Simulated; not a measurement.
# Cu4Se3K, PBE with spin-orbit coupling: a self-consistent calculation at fixed positions

Program: an electronic-structure code (development build), plane waves with its own PAW datasets. The cell is strained, with displaced atoms. It was generated, and needn't be a real material.

## Input

Lengths are in Å, energies in eV and positions fractional. Keys for the starting density, mixing and convergence are left out.

```yaml
crystal:
  lattice:
    - [3.988078, 0.007528, 0.132749]
    - [0.007528, 4.108644, -0.112297]
    - [0.321071, -0.271605, 9.441764]
  atoms:
    - { symbol: Cu, position: [0.010435, 0.450995, 0.157835], spin: 1, spin_axis: [0.03397, -0.02874, 0.99901] }
    - { symbol: Cu, position: [0.448564, 0.987854, 0.193182], spin: 1, spin_axis: [0.03397, -0.02874, 0.99901] }
    - { symbol: Cu, position: [0.005616, 0.468358, 0.851804], spin: 1, spin_axis: [0.03397, -0.02874, 0.99901] }
    - { symbol: Cu, position: [0.504193, 0.977404, 0.832178], spin: 1, spin_axis: [0.03397, -0.02874, 0.99901] }
    - { symbol: Se, position: [0.516691, 0.469969, 0.00175] }
    - { symbol: Se, position: [0.034588, 0.012137, 0.310931] }
    - { symbol: Se, position: [0.996388, 0.982069, 0.689246] }
    - { symbol: K, position: [0.537474, 0.505203, 0.509175] }
kpoints:
  mp_grid: { grid: [5, 5, 2], shift: [0.5, 0.0, 0.5] }
magnetization:
  noncollinear: true
  spin_orbit: true
scf:
  occupations: { method: gaussian, width: 0.1353 }
hamiltonian:
  pseudopotentials: { kind: paw_fr }
  xc: pbe
total_charge: 2
basis:
  ecutwfc: 420
```

## Result

- Free energy: -44468.4809 eV per cell, -5558.5601 eV per atom (its zero depends on the PAW datasets)
- Energy extrapolated to zero smearing: -44468.4514 eV per cell
- Valence electrons: 131
- k-points at the start of the run: 50
- Spin: spinor wavefunctions, with every site's spin moment under 0.01 μB

Electrons near each atom are the smooth valence density's integral over a sphere (radii in Å: Cu 1.40, Se 1.40, K 1.40). The spheres may overlap, only waves up to 11 Å⁻¹ are summed, and the values aren't ionic charges.

| Atom | Electrons |
|---|---|
| Cu 1 | 18.39 |
| Cu 2 | 18.90 |
| Cu 3 | 18.37 |
| Cu 4 | 18.36 |
| Se 5 | 15.02 |
| Se 6 | 15.42 |
| Se 7 | 14.90 |
| K 8 | 7.83 |

Long-wave Fourier components of the smooth valence density, as its integral over the cell times exp(-iG·r), in electrons:

| h k l | d, Å | Re | Im |
|---|---|---|---|
| 0 0 1 | 9.415 | 32.0 | -1.55 |
| 0 0 2 | 4.707 | -32.1 | 3.08 |
| 0 1 0 | 4.104 | 7.46 | -6.33 |
| 1 0 0 | 3.981 | 7.17 | -6.00 |
| 0 1 -1 | 3.842 | -15.0 | -4.44 |
| 1 0 1 | 3.759 | -18.6 | -1.88 |
| 0 1 1 | 3.687 | -23.7 | -6.82 |
| 1 0 -1 | 3.581 | -1.86 | -1.50 |
| 0 1 -2 | 3.183 | -40.4 | -4.37 |
| 1 0 2 | 3.146 | -25.9 | 5.66 |
| 0 0 3 | 3.138 | -29.9 | 9.89 |
| 0 1 2 | 3.010 | -40.9 | 1.36 |
| 1 0 -2 | 2.944 | -21.0 | 9.79 |
| 1 1 0 | 2.867 | -19.3 | -15.0 |

This state isn't known to be the ground state.
